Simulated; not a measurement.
# SnSe4Ni2Hg, PBE: a self-consistent calculation at fixed positions

Program: an electronic-structure code (development build), plane waves with its own PAW datasets. The cell is disordered. It was generated, and needn't be a real material.

## Input

Lengths are in Å, energies in eV and positions fractional. Keys for the starting density, mixing and convergence are left out.

```yaml
crystal:
  lattice:
    - [6.179021, 0.606416, -0.383883]
    - [-0.781794, 5.682138, 0.766269]
    - [-1.162512, -0.383609, 5.404691]
  atoms:
    - { symbol: Sn, position: [0.06626, 0.986992, 0.952843] }
    - { symbol: Se, position: [0.977495, 0.690946, 0.383862] }
    - { symbol: Se, position: [0.595465, 0.003709, 0.580144] }
    - { symbol: Se, position: [0.749072, 0.579794, 0.875924] }
    - { symbol: Se, position: [0.286254, 0.57012, 0.859943] }
    - { symbol: Ni, position: [0.543555, 0.158542, 0.040451] }
    - { symbol: Ni, position: [0.454801, 0.470308, 0.396927] }
    - { symbol: Hg, position: [0.987212, 0.190203, 0.410156] }
kpoints:
  mp_grid: { grid: [3, 3, 4], shift: [0.5, 0.0, 0.5] }
magnetization:
  spin_polarized: false
scf:
  occupations: { method: fermi_dirac }
  lower_state_search: "off"
hamiltonian:
  pseudopotentials: { kind: paw }
  xc: pbe
basis:
  ecutwfc: 420
```

## Result

- Free energy: -53389.5368 eV per cell, -6673.6921 eV per atom (its zero depends on the PAW datasets)
- Energy extrapolated to zero smearing: -53389.3857 eV per cell
- Valence electrons: 134
- k-points at the start of the run: 18
- Spin: not polarised

Electrons near each atom are the smooth valence density's integral over a sphere (radii in Å: Sn 1.40, Se 1.40, Ni 1.38, Hg 1.40). The spheres may overlap, only waves up to 11 Å⁻¹ are summed, and the values aren't ionic charges.

| Atom | Electrons |
|---|---|
| Sn 1 | 12.02 |
| Se 2 | 14.75 |
| Se 3 | 14.73 |
| Se 4 | 14.71 |
| Se 5 | 14.73 |
| Ni 6 | 17.01 |
| Ni 7 | 16.91 |
| Hg 8 | 18.50 |

Long-wave Fourier components of the smooth valence density, as its integral over the cell times exp(-iG·r), in electrons:

| h k l | d, Å | Re | Im |
|---|---|---|---|
| 1 0 0 | 5.979 | -4.63 | 6.90 |
| 0 1 0 | 5.762 | -5.44 | -6.39 |
| 0 0 1 | 5.310 | -4.53 | -1.77 |
| 1 0 -1 | 4.649 | -7.65 | 4.90 |
| 1 -1 0 | 4.197 | 6.97 | -2.98 |
| 1 1 0 | 4.102 | 10.5 | 21.8 |
| 0 1 1 | 4.070 | -11.3 | 1.26 |
| 1 -1 -1 | 3.784 | 1.27 | -16.9 |
| 0 1 -1 | 3.758 | 14.5 | 2.06 |
| 1 0 1 | 3.522 | -9.52 | -11.4 |
| 1 1 -1 | 3.472 | -3.35 | 7.20 |
| 1 1 1 | 3.059 | 6.67 | -5.59 |
| 2 0 0 | 2.989 | 34.3 | -6.14 |
| 2 0 -1 | 2.974 | -36.6 | 24.3 |

This state isn't known to be the ground state.
